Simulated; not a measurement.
# WOCl4, PBE: a self-consistent calculation at fixed positions

Program: an electronic-structure code (development build), plane waves with its own PAW datasets. The cell matches entry 1537407 of the Crystallography Open Database, at 0.993 times its volume per atom.

## Input

Lengths are in Å, energies in eV and positions fractional. Keys for the starting density, mixing and convergence are left out.

```yaml
crystal:
  lattice:
    - [0.0, 0.0, 3.985153]
    - [4.229549, -4.229549, 1.992576]
    - [4.229549, 4.229549, -1.992576]
  atoms:
    - { symbol: W, position: [0.0, 0.0, 0.0] }
    - { symbol: O, position: [0.545, 0.0, 0.0] }
    - { symbol: Cl, position: [0.3373, 0.8085, 0.3253] }
    - { symbol: Cl, position: [0.1458, 0.6747, 0.8085] }
    - { symbol: Cl, position: [0.8205, 0.1915, 0.6747] }
    - { symbol: Cl, position: [0.012, 0.3253, 0.1915] }
kpoints:
  mp_grid: { grid: [5, 3, 3], shift: [0.5, 0.0, 0.0] }
magnetization:
  spin_polarized: false
scf:
  occupations: { method: fermi_dirac }
  lower_state_search: "off"
hamiltonian:
  pseudopotentials: { kind: paw }
  xc: pbe
basis:
  ecutwfc: 420
```

## Result

- Free energy: -15274.8599 eV per cell, -2545.8100 eV per atom (its zero depends on the PAW datasets)
- Energy extrapolated to zero smearing: -15274.8598 eV per cell
- Valence electrons: 48
- k-points at the start of the run: 23
- Spin: not polarised

Electrons near each atom are the smooth valence density's integral over a sphere (radii in Å: W 1.40, O 0.95, Cl 1.28). The spheres may overlap, only waves up to 11 Å⁻¹ are summed, and the values aren't ionic charges.

| Atom | Electrons |
|---|---|
| W 1 | 12.86 |
| O 2 | 5.71 |
| Cl 3 | 6.24 |
| Cl 4 | 6.24 |
| Cl 5 | 6.24 |
| Cl 6 | 6.24 |

Long-wave Fourier components of the smooth valence density, as its integral over the cell times exp(-iG·r), in electrons:

| h k l | d, Å | Re | Im |
|---|---|---|---|
| 0 0 1 | 5.981 | 15.8 | 0.00 |
| 0 1 0 | 5.981 | 15.8 | 0.00 |
| 0 1 1 | 4.229 | 11.4 | 0.00 |
| 0 1 -1 | 4.229 | 11.4 | 0.00 |
| 1 0 0 | 3.605 | 10.4 | -2.15 |
| 1 0 -1 | 3.605 | 10.4 | -2.15 |
| 1 1 -1 | 3.605 | 10.4 | -2.15 |
| 1 1 0 | 3.605 | 10.4 | -2.15 |
| 0 0 2 | 2.991 | 2.20 | 0.00 |
| 0 2 0 | 2.991 | 2.20 | 0.00 |
| 1 0 1 | 2.744 | 1.54 | 1.69 |
| 1 0 -2 | 2.744 | -6.68 | 6.10 |
| 1 -1 0 | 2.744 | -6.68 | 6.10 |
| 1 -1 -1 | 2.744 | 1.54 | 1.69 |

This state isn't known to be the ground state.
